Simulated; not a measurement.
# Se2As4, r2SCAN: a self-consistent calculation at fixed positions

Program: an electronic-structure code (development build), plane waves with its own PAW datasets. The cell is a known structure type with other elements put in, at an estimated volume. It was generated, and needn't be a real material.

## Input

Lengths are in Å, energies in eV and positions fractional. Keys for the starting density, mixing and convergence are left out.

```yaml
crystal:
  lattice:
    - [5.7178, 0.0, 0.0]
    - [0.0, 6.530852, 0.0]
    - [0.0, 0.0, 3.166848]
  atoms:
    - { symbol: Se, position: [0.0, 0.0, 0.0] }
    - { symbol: Se, position: [0.5, 0.5, 0.5] }
    - { symbol: As, position: [0.17067, 0.36607, 0.0] }
    - { symbol: As, position: [0.82933, 0.63393, 0.0] }
    - { symbol: As, position: [0.67067, 0.13393, 0.5] }
    - { symbol: As, position: [0.32933, 0.86607, 0.5] }
kpoints:
  mp_grid: { grid: [3, 3, 6], shift: [0.5, 0.5, 0.5] }
magnetization:
  spin_polarized: false
scf:
  occupations: { method: fermi_dirac }
  lower_state_search: "off"
hamiltonian:
  pseudopotentials: { kind: paw }
  xc: r2scan
basis:
  ecutwfc: 500
```

## Result

- Free energy: -30410.7995 eV per cell, -5068.4666 eV per atom (its zero depends on the PAW datasets)
- Energy extrapolated to zero smearing: -30410.7255 eV per cell
- Valence electrons: 92
- k-points at the start of the run: 12
- Spin: not polarised

Electrons near each atom are the smooth valence density's integral over a sphere (radii in Å: Se 1.40, As 1.40). The spheres may overlap, only waves up to 11 Å⁻¹ are summed, and the values aren't ionic charges.

| Atom | Electrons |
|---|---|
| Se 1 | 15.17 |
| Se 2 | 15.17 |
| As 3 | 13.98 |
| As 4 | 13.98 |
| As 5 | 13.98 |
| As 6 | 13.98 |

Long-wave Fourier components of the smooth valence density, as its integral over the cell times exp(-iG·r), in electrons:

| h k l | d, Å | Re | Im |
|---|---|---|---|
| 1 1 0 | 4.302 | 10.6 | 0.00 |
| 1 -1 0 | 4.302 | 10.6 | 0.00 |
| 0 2 0 | 3.265 | 18.1 | 0.00 |
| 2 0 0 | 2.859 | -0.04 | 0.00 |
| 0 1 1 | 2.849 | -4.77 | 0.00 |
| 0 1 -1 | 2.849 | -4.77 | 0.00 |
| 1 2 0 | 2.836 | 33.7 | 0.00 |
| 1 -2 0 | 2.836 | -33.7 | 0.00 |
| 1 0 1 | 2.770 | 38.6 | 0.00 |
| 1 0 -1 | 2.770 | 38.6 | 0.00 |
| 2 1 0 | 2.619 | -22.8 | 0.00 |
| 2 -1 0 | 2.619 | 22.8 | 0.00 |
| 1 1 1 | 2.550 | -23.3 | 0.00 |
| 1 1 -1 | 2.550 | -23.3 | 0.00 |

This state isn't known to be the ground state.
